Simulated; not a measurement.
# SeNa2, r2SCAN: a self-consistent calculation at fixed positions

Program: an electronic-structure code (development build), plane waves with its own PAW datasets. The cell is a known structure type with other elements put in, then strained and with its atoms displaced. It was generated, and needn't be a real material.

## Input

Lengths are in Å, energies in eV and positions fractional. Keys for the starting density, mixing and convergence are left out.

```yaml
crystal:
  lattice:
    - [-0.031822, 3.490726, 3.399157]
    - [3.550912, -0.032611, 3.399946]
    - [3.453968, 3.39457, 0.064334]
  atoms:
    - { symbol: Se, position: [0.021658, 0.991473, 0.003281] }
    - { symbol: Na, position: [0.238697, 0.226002, 0.258492] }
    - { symbol: Na, position: [0.763106, 0.733151, 0.738027] }
kpoints:
  mp_grid: { grid: [5, 5, 5], shift: [0.5, 0.5, 0.0] }
magnetization:
  spin_polarized: false
scf:
  occupations: { method: fermi_dirac }
  lower_state_search: "off"
hamiltonian:
  pseudopotentials: { kind: paw }
  xc: r2scan
basis:
  ecutwfc: 500
```

## Result

- Free energy: -8459.0799 eV per cell, -2819.6933 eV per atom (its zero depends on the PAW datasets)
- Energy extrapolated to zero smearing: -8459.0799 eV per cell
- Valence electrons: 34
- k-points at the start of the run: 63
- Spin: not polarised

Electrons near each atom are the smooth valence density's integral over a sphere (radii in Å: Se 1.40, Na 1.40). The spheres may overlap, only waves up to 11 Å⁻¹ are summed, and the values aren't ionic charges.

| Atom | Electrons |
|---|---|
| Se 1 | 15.07 |
| Na 2 | 8.25 |
| Na 3 | 8.25 |

Long-wave Fourier components of the smooth valence density, as the integral over the cell of the density times exp(-iG·r), in electrons:

| h k l | d, Å | Re | Im |
|---|---|---|---|
| 1 0 0 | 4.027 | 14.0 | -1.77 |
| 0 1 0 | 4.027 | 13.3 | 0.73 |
| 1 1 1 | 3.981 | 12.3 | -1.41 |
| 0 0 1 | 3.881 | 11.8 | -0.28 |
| 0 1 1 | 3.516 | -1.87 | -1.56 |
| 1 0 1 | 3.457 | -2.21 | -1.94 |
| 1 1 0 | 3.366 | -2.01 | -2.66 |
| 1 -1 0 | 2.512 | 21.5 | -3.43 |
| 1 2 1 | 2.456 | 21.0 | 2.68 |
| 2 1 1 | 2.435 | 20.9 | -0.66 |
| 1 1 2 | 2.420 | 21.1 | 0.60 |
| 1 0 -1 | 2.408 | 21.0 | -1.25 |
| 0 1 -1 | 2.389 | 20.9 | 2.08 |
| 0 2 1 | 2.138 | 8.37 | 0.76 |

This state isn't known to be the ground state.
